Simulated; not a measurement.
# Ir2Br6Rb2, a composed functional +U: a self-consistent calculation at fixed positions

Program: an electronic-structure code (development build), plane waves with its own PAW datasets. The cell is a known structure type with other elements put in, at an estimated volume. It was generated, and needn't be a real material.

## Input

Lengths are in Å, energies in eV and positions fractional. Keys for the starting density, mixing and convergence are left out.

```yaml
crystal:
  lattice:
    - [0.0, 7.616504, 0.0]
    - [7.616504, 0.0, 0.0]
    - [3.808252, 3.808252, -5.54997]
  atoms:
    - { symbol: Ir, position: [0.0, 0.0, 0.0] }
    - { symbol: Ir, position: [0.5, 0.5, 0.0] }
    - { symbol: Br, position: [0.222, 0.222, 0.0] }
    - { symbol: Br, position: [0.222, 0.778, 0.0] }
    - { symbol: Br, position: [0.778, 0.778, 0.0] }
    - { symbol: Br, position: [0.778, 0.222, 0.0] }
    - { symbol: Br, position: [0.7122, 0.7122, 0.5756] }
    - { symbol: Br, position: [0.2878, 0.2878, 0.4244] }
    - { symbol: Rb, position: [0.75, 0.25, 0.5] }
    - { symbol: Rb, position: [0.25, 0.75, 0.5] }
kpoints:
  mp_grid: { grid: [3, 3, 3], shift: [0.0, 0.0, 0.5] }
magnetization:
  spin_polarized: false
scf:
  occupations: { method: fermi_dirac, width: 0.1113 }
  lower_state_search: "off"
hamiltonian:
  pseudopotentials: { kind: paw }
  xc: { exchange: { rpbe: 0.15, b88: 0.85 }, correlation: pbesol }
  hubbard:
    projectors: all-electron-ortho-atomic
    sites: [{ species: Br, l: p, u_eff: 2.34 }]
basis:
  ecutwfc: 420
```

## Result

- Free energy: -47349.7415 eV per cell, -4734.9742 eV per atom (its zero depends on the PAW datasets)
- Energy extrapolated to zero smearing: -47349.4314 eV per cell
- Valence electrons: 94
- k-points at the start of the run: 6
- Spin: not polarised

Electrons near each atom are the smooth valence density's integral over a sphere (radii in Å: Ir 1.40, Br 1.40, Rb 1.40). The spheres may overlap, only waves up to 11 Å⁻¹ are summed, and the values aren't ionic charges.

| Atom | Electrons |
|---|---|
| Ir 1 | 15.98 |
| Ir 2 | 15.70 |
| Br 3 | 6.21 |
| Br 4 | 6.21 |
| Br 5 | 6.21 |
| Br 6 | 6.21 |
| Br 7 | 6.24 |
| Br 8 | 6.24 |
| Rb 9 | 7.43 |
| Rb 10 | 7.43 |

Eigenvalues of the Hubbard occupation matrices (for one spin):

- Br 3 4p: 0.78 0.96 0.97
- Br 4 4p: 0.78 0.96 0.97
- Br 5 4p: 0.78 0.96 0.97
- Br 6 4p: 0.78 0.96 0.97
- Br 7 4p: 0.80 0.96 0.96
- Br 8 4p: 0.80 0.96 0.96

Long-wave Fourier components of the smooth valence density, as its integral over the cell times exp(-iG·r), in electrons:

| h k l | d, Å | Re | Im |
|---|---|---|---|
| 0 1 0 | 6.280 | 1.33 | 0.00 |
| 1 0 0 | 6.280 | 1.33 | 0.00 |
| 0 1 1 | 6.280 | 1.33 | 0.00 |
| 1 0 1 | 6.280 | 1.33 | 0.00 |
| 0 0 1 | 5.550 | 27.0 | 0.00 |
| 1 1 1 | 5.386 | 26.2 | 0.00 |
| 1 -1 0 | 5.386 | 26.2 | 0.00 |
| 1 1 0 | 3.865 | 27.9 | 0.00 |
| 1 -1 1 | 3.865 | 27.9 | 0.00 |
| 1 -1 -1 | 3.865 | 27.9 | 0.00 |
| 1 1 2 | 3.865 | 27.9 | 0.00 |
| 0 2 1 | 3.808 | 27.4 | 0.00 |
| 2 0 1 | 3.808 | 27.4 | 0.00 |
| 0 1 -1 | 3.328 | 6.87 | 0.00 |

This state isn't known to be the ground state.
